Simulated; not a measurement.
# Dy2H6O6, r2SCAN: a self-consistent calculation at fixed positions

Program: an electronic-structure code (development build), plane waves with its own PAW datasets. The cell is a slab in vacuum. It was generated, and needn't be a real material.

## Input

Lengths are in Å, energies in eV and positions fractional. Keys for the starting density, mixing and convergence are left out.

```yaml
crystal:
  lattice:
    - [3.663383, 0.0, 0.0]
    - [0.09942, 6.479955, 0.0]
    - [0.0, 0.0, 21.40922496]
  atoms:
    - { symbol: Dy, position: [0.251994, 0.250232, 0.41092679] }
    - { symbol: Dy, position: [0.759789, 0.246436, 0.58595538] }
    - { symbol: H, position: [0.25549, 0.963852, 0.53926078] }
    - { symbol: H, position: [0.754409, 0.748546, 0.57415207] }
    - { symbol: H, position: [0.25912, 0.524246, 0.53513241] }
    - { symbol: H, position: [0.756171, 0.533401, 0.4605334] }
    - { symbol: H, position: [0.254964, 0.753807, 0.42258818] }
    - { symbol: H, position: [0.752129, 0.967051, 0.46203287] }
    - { symbol: O, position: [0.260744, 0.986056, 0.57878571] }
    - { symbol: O, position: [0.757989, 0.627256, 0.60297489] }
    - { symbol: O, position: [0.258753, 0.390753, 0.52103085] }
    - { symbol: O, position: [0.750891, 0.50993, 0.4183439] }
    - { symbol: O, position: [0.25595, 0.862716, 0.39702512] }
    - { symbol: O, position: [0.753444, 0.09907, 0.47547163] }
kpoints:
  mp_grid: { grid: [5, 3, 1], shift: [0.0, 0.5, 0.0] }
magnetization:
  spin_polarized: false
scf:
  occupations: { method: gaussian, width: 0.0289 }
  lower_state_search: standard
hamiltonian:
  pseudopotentials: { kind: paw }
  xc: r2scan
efield:
  axis: 3
  dipole_correction: true
basis:
  ecutwfc: 500
```

## Result

- Free energy: -24737.8520 eV per cell, -1766.9894 eV per atom (its zero depends on the PAW datasets)
- Energy extrapolated to zero smearing: -24737.8360 eV per cell
- Valence electrons: 82
- k-points at the start of the run: 8
- Spin: not polarised

Electrons near each atom are the smooth valence density's integral over a sphere (radii in Å: Dy 1.40, H 0.66, O 0.95). The spheres may overlap, only waves up to 11 Å⁻¹ are summed, and the values aren't ionic charges.

| Atom | Electrons |
|---|---|
| Dy 1 | 17.61 |
| Dy 2 | 17.62 |
| H 3 | 1.40 |
| H 4 | 0.97 |
| H 5 | 1.20 |
| H 6 | 1.20 |
| H 7 | 1.27 |
| H 8 | 1.24 |
| O 9 | 5.92 |
| O 10 | 5.71 |
| O 11 | 5.90 |
| O 12 | 5.86 |
| O 13 | 5.82 |
| O 14 | 5.91 |

Long-wave Fourier components of the smooth valence density, as its integral over the cell times exp(-iG·r), in electrons:

| h k l | d, Å | Re | Im |
|---|---|---|---|
| 0 0 1 | 21.409 | -71.2 | -0.59 |
| 0 0 2 | 10.705 | 42.7 | 0.76 |
| 0 0 3 | 7.136 | -7.09 | -0.35 |
| 0 1 0 | 6.480 | 0.32 | -29.6 |
| 0 1 1 | 6.202 | -0.56 | 26.2 |
| 0 1 -1 | 6.202 | -0.14 | 26.8 |
| 0 1 2 | 5.543 | 0.63 | -18.0 |
| 0 1 -2 | 5.543 | 0.22 | -18.1 |
| 0 0 4 | 5.352 | -23.5 | -0.50 |
| 0 1 3 | 4.797 | -0.35 | 7.41 |
| 0 1 -3 | 4.797 | -0.53 | 5.84 |
| 0 0 5 | 4.282 | 40.0 | 1.38 |
| 0 1 4 | 4.127 | -0.26 | 3.03 |
| 0 1 -4 | 4.127 | 0.90 | 6.21 |

This state isn't known to be the ground state.
